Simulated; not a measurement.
# Br8Ti2, HSE06: a self-consistent calculation at fixed positions

Program: an electronic-structure code (development build), plane waves with its own PAW datasets. The cell is a known structure type with other elements put in, at an estimated volume. It was generated, and needn't be a real material.

## Input

Lengths are in Å, energies in eV and positions fractional. Keys for the starting density, mixing and convergence are left out.

```yaml
crystal:
  lattice:
    - [6.001696, 3.666492, 0.0]
    - [6.001696, -3.666492, 0.0]
    - [0.07066, 0.0, -6.228323]
  atoms:
    - { symbol: Br, position: [0.25769, 0.99429, 0.6023] }
    - { symbol: Br, position: [0.00571, 0.74231, 0.8977] }
    - { symbol: Br, position: [0.74231, 0.00571, 0.3977] }
    - { symbol: Br, position: [0.99429, 0.25769, 0.1023] }
    - { symbol: Br, position: [0.49573, 0.27109, 0.92442] }
    - { symbol: Br, position: [0.72891, 0.50427, 0.57558] }
    - { symbol: Br, position: [0.50427, 0.72891, 0.07558] }
    - { symbol: Br, position: [0.27109, 0.49573, 0.42442] }
    - { symbol: Ti, position: [0.3392, 0.6608, 0.75] }
    - { symbol: Ti, position: [0.6608, 0.3392, 0.25] }
kpoints:
  mp_grid: { grid: [2, 2, 2], shift: [0, 0, 0] }
magnetization:
  spin_polarized: false
scf:
  occupations: { method: fermi_dirac }
hamiltonian:
  pseudopotentials: { kind: paw }
  xc: hse06
basis:
  ecutwfc: 420
```

## Result

The hybrid ran on the mesh above. Its free energy and density were then corrected to a 3×3×3 mesh, by adding the change that a PBE run showed between the two meshes.

- Free energy: -27290.4906 eV per cell, -2729.0491 eV per atom (its zero depends on the PAW datasets)
- Valence electrons: 80
- k-points at the start of the run: 6
- Spin: not polarised

Electrons near each atom are the smooth valence density's integral over a sphere (radii in Å: Br 1.40, Ti 1.40). The spheres may overlap, only waves up to 11 Å⁻¹ are summed, and the values aren't ionic charges.

| Atom | Electrons |
|---|---|
| Br 1 | 6.12 |
| Br 2 | 6.12 |
| Br 3 | 6.12 |
| Br 4 | 6.12 |
| Br 5 | 6.14 |
| Br 6 | 6.14 |
| Br 7 | 6.14 |
| Br 8 | 6.14 |
| Ti 9 | 10.96 |
| Ti 10 | 10.96 |

Long-wave Fourier components of the smooth valence density, as the integral over the cell of the density times exp(-iG·r), in electrons:

| h k l | d, Å | Re | Im |
|---|---|---|---|
| 0 1 0 | 6.258 | -12.9 | 0.00 |
| 1 0 0 | 6.258 | -12.9 | 0.00 |
| 1 1 0 | 6.001 | 22.4 | 0.00 |
| 0 1 1 | 4.428 | -17.7 | 0.00 |
| 1 0 1 | 4.428 | 17.7 | 0.00 |
| 0 1 -1 | 4.401 | 16.2 | 0.00 |
| 1 0 -1 | 4.401 | -16.2 | 0.00 |
| 1 -1 0 | 3.667 | -6.17 | 0.00 |
| 1 2 0 | 3.512 | -8.89 | 0.00 |
| 2 1 0 | 3.512 | -8.89 | 0.00 |
| 1 -1 1 | 3.160 | -0.23 | 0.00 |
| 1 -1 -1 | 3.160 | 0.23 | 0.00 |
| 0 2 0 | 3.129 | -6.17 | 0.00 |
| 2 0 0 | 3.129 | -6.17 | 0.00 |

This state isn't known to be the ground state.
